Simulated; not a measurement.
# Cu2As2Fe2, PBE: a self-consistent calculation at fixed positions

Program: an electronic-structure code (development build), plane waves with its own PAW datasets. The cell is a known structure type with other elements put in, at an estimated volume. It was generated, and needn't be a real material.

## Input

Lengths are in Å, energies in eV and positions fractional. Keys for the starting density, mixing and convergence are left out.

```yaml
crystal:
  lattice:
    - [3.849479, 0.0, 0.0]
    - [0.0, 3.849479, 0.0]
    - [0.0, 0.0, 6.06237]
  atoms:
    - { symbol: Cu, position: [0.0, 0.0, 0.0] }
    - { symbol: Cu, position: [0.5, 0.5, 0.0] }
    - { symbol: As, position: [0.5, 0.0, 0.665] }
    - { symbol: As, position: [0.0, 0.5, 0.335] }
    - { symbol: Fe, position: [0.5, 0.0, 0.25] }
    - { symbol: Fe, position: [0.0, 0.5, 0.75] }
kpoints:
  mp_grid: { grid: [5, 5, 3], shift: [0.0, 0.0, 0.0] }
magnetization:
  spin_polarized: false
scf:
  occupations: { method: fermi_dirac, width: 0.1342 }
  lower_state_search: "off"
hamiltonian:
  pseudopotentials: { kind: paw }
  xc: pbe
basis:
  ecutwfc: 420
```

## Result

- Free energy: -31920.9486 eV per cell, -5320.1581 eV per atom (its zero depends on the PAW datasets)
- Energy extrapolated to zero smearing: -31920.6486 eV per cell
- Valence electrons: 100
- k-points at the start of the run: 12
- Spin: not polarised

Electrons near each atom are the smooth valence density's integral over a sphere (radii in Å: Cu 1.40, As 1.40, Fe 1.40). The spheres may overlap, only waves up to 11 Å⁻¹ are summed, and the values aren't ionic charges.

| Atom | Electrons |
|---|---|
| Cu 1 | 18.73 |
| Cu 2 | 18.73 |
| As 3 | 13.92 |
| As 4 | 13.92 |
| Fe 5 | 15.62 |
| Fe 6 | 15.62 |

Long-wave Fourier components of the smooth valence density, as its integral over the cell times exp(-iG·r), in electrons:

| h k l | d, Å | Re | Im |
|---|---|---|---|
| 0 0 1 | 6.062 | 21.7 | 0.00 |
| 0 1 1 | 3.250 | 0.00 | -5.83 |
| 0 1 -1 | 3.250 | 0.00 | 5.83 |
| 1 0 1 | 3.250 | 0.00 | 5.83 |
| 1 0 -1 | 3.250 | 0.00 | -5.83 |
| 0 0 2 | 3.031 | -3.45 | 0.00 |
| 1 1 0 | 2.722 | -12.5 | 0.00 |
| 1 -1 0 | 2.722 | -12.5 | 0.00 |
| 1 1 1 | 2.483 | 35.2 | 0.00 |
| 1 1 -1 | 2.483 | 35.2 | 0.00 |
| 1 -1 1 | 2.483 | 35.2 | 0.00 |
| 1 -1 -1 | 2.483 | 35.2 | 0.00 |
| 0 1 2 | 2.381 | 0.00 | -14.7 |
| 0 1 -2 | 2.381 | 0.00 | 14.7 |

This state isn't known to be the ground state.
